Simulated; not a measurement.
# Ce3GaBr3, r2SCAN: a self-consistent calculation at fixed positions

Program: an electronic-structure code (development build), plane waves with its own PAW datasets. The cell is disordered. It was generated, and needn't be a real material.

## Input

Lengths are in Å, energies in eV and positions fractional. Keys for the starting density, mixing and convergence are left out.

```yaml
crystal:
  lattice:
    - [5.33855, 0.431306, 0.091974]
    - [-0.1231, 5.344927, 0.334311]
    - [0.220958, 0.500871, 7.90869]
  atoms:
    - { symbol: Ce, position: [0.291022, 0.940168, 0.110221] }
    - { symbol: Ce, position: [0.765803, 0.925164, 0.424013] }
    - { symbol: Ce, position: [0.799, 0.211379, 0.818642] }
    - { symbol: Ga, position: [0.27936, 0.385392, 0.432341] }
    - { symbol: Br, position: [0.257609, 0.797602, 0.624995] }
    - { symbol: Br, position: [0.630827, 0.426067, 0.17049] }
    - { symbol: Br, position: [0.276672, 0.481859, 0.904535] }
kpoints:
  mp_grid: { grid: [4, 4, 3], shift: [0.5, 0.5, 0.0] }
magnetization:
  spin_polarized: false
scf:
  occupations: { method: gaussian, width: 0.2158 }
  lower_state_search: standard
hamiltonian:
  pseudopotentials: { kind: paw }
  xc: r2scan
basis:
  ecutwfc: 500
```

## Result

- Free energy: -31939.4272 eV per cell, -4562.7753 eV per atom (its zero depends on the PAW datasets)
- Energy extrapolated to zero smearing: -31939.1300 eV per cell
- Valence electrons: 70
- k-points at the start of the run: 24
- Spin: not polarised

Electrons near each atom are the smooth valence density's integral over a sphere (radii in Å: Ce 1.40, Ga 1.40, Br 1.40). The spheres may overlap, only waves up to 11 Å⁻¹ are summed, and the values aren't ionic charges.

| Atom | Electrons |
|---|---|
| Ce 1 | 9.31 |
| Ce 2 | 9.26 |
| Ce 3 | 9.26 |
| Ga 4 | 11.74 |
| Br 5 | 6.15 |
| Br 6 | 6.16 |
| Br 7 | 6.24 |

Long-wave Fourier components of the smooth valence density, as its integral over the cell times exp(-iG·r), in electrons:

| h k l | d, Å | Re | Im |
|---|---|---|---|
| 0 0 1 | 7.859 | -4.40 | -4.62 |
| 1 0 0 | 5.343 | -5.58 | -9.47 |
| 0 1 0 | 5.308 | 0.62 | -6.74 |
| 0 1 1 | 4.671 | 3.04 | -2.74 |
| 1 0 1 | 4.510 | -4.36 | 7.60 |
| 1 0 -1 | 4.332 | 1.66 | -3.80 |
| 0 1 -1 | 4.169 | -0.92 | -1.28 |
| 0 0 2 | 3.929 | 7.01 | 7.76 |
| 1 1 0 | 3.869 | 7.51 | 9.39 |
| 1 -1 0 | 3.670 | 0.69 | 8.60 |
| 1 1 1 | 3.649 | 9.06 | -6.39 |
| 1 -1 -1 | 3.397 | -5.09 | -0.49 |
| 0 1 2 | 3.360 | 9.69 | -5.66 |
| 1 1 -1 | 3.317 | 7.69 | -19.9 |

This state isn't known to be the ground state.
